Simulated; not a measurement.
# Cu2BSnS4, a composed functional: a self-consistent calculation at fixed positions

Program: an electronic-structure code (development build), plane waves with its own PAW datasets. The cell is a known structure type with other elements put in, at an estimated volume. It was generated, and needn't be a real material.

## Input

Lengths are in Å, energies in eV and positions fractional. Keys for the starting density, mixing and convergence are left out.

```yaml
crystal:
  lattice:
    - [0.0, 5.369413, 0.0]
    - [5.369413, 0.0, 0.0]
    - [2.684707, 2.684707, -5.360125]
  atoms:
    - { symbol: Cu, position: [0.0, 0.0, 0.0] }
    - { symbol: Cu, position: [0.75, 0.25, 0.5] }
    - { symbol: B, position: [0.25, 0.75, 0.5] }
    - { symbol: Sn, position: [0.5, 0.5, 0.0] }
    - { symbol: S, position: [0.37161, 0.88441, 0.74358] }
    - { symbol: S, position: [0.11559, 0.11519, 0.25642] }
    - { symbol: S, position: [0.88481, 0.37201, 0.74358] }
    - { symbol: S, position: [0.62799, 0.62839, 0.25642] }
kpoints:
  mp_grid: { grid: [4, 4, 4], shift: [0.0, 0.0, 0.5] }
magnetization:
  spin_polarized: false
scf:
  occupations: { method: fermi_dirac }
  lower_state_search: "off"
hamiltonian:
  pseudopotentials: { kind: paw }
  xc: { exchange: r2scan, correlation: pbesol }
basis:
  ecutwfc: 500
```

## Result

- Free energy: -23111.4100 eV per cell, -2888.9263 eV per atom (its zero depends on the PAW datasets)
- Energy extrapolated to zero smearing: -23111.3543 eV per cell
- Valence electrons: 79
- k-points at the start of the run: 12
- Spin: not polarised

Electrons near each atom are the smooth valence density's integral over a sphere (radii in Å: Cu 1.40, B 1.15, Sn 1.40, S 1.32). The spheres may overlap, only waves up to 11 Å⁻¹ are summed, and the values aren't ionic charges.

| Atom | Electrons |
|---|---|
| Cu 1 | 18.78 |
| Cu 2 | 18.78 |
| B 3 | 2.19 |
| Sn 4 | 12.44 |
| S 5 | 5.46 |
| S 6 | 5.46 |
| S 7 | 5.46 |
| S 8 | 5.46 |

Long-wave Fourier components of the smooth valence density, as its integral over the cell times exp(-iG·r), in electrons:

| h k l | d, Å | Re | Im |
|---|---|---|---|
| 0 0 1 | 5.360 | 8.35 | 0.00 |
| 0 1 0 | 4.801 | 6.62 | -14.9 |
| 0 1 1 | 4.801 | 6.62 | 14.9 |
| 1 0 0 | 4.801 | 6.62 | 14.9 |
| 1 0 1 | 4.801 | 6.62 | -14.9 |
| 1 1 1 | 3.797 | 7.87 | 0.00 |
| 1 -1 0 | 3.797 | 7.87 | 0.00 |
| 1 1 0 | 3.098 | 39.2 | -11.1 |
| 1 1 2 | 3.098 | 39.2 | 11.1 |
| 1 -1 1 | 3.098 | 39.2 | -11.1 |
| 1 -1 -1 | 3.098 | 39.2 | 11.1 |
| 0 1 2 | 2.975 | 6.28 | -13.4 |
| 1 0 2 | 2.975 | 6.28 | 13.4 |
| 0 1 -1 | 2.975 | 6.28 | 13.4 |

This state isn't known to be the ground state.
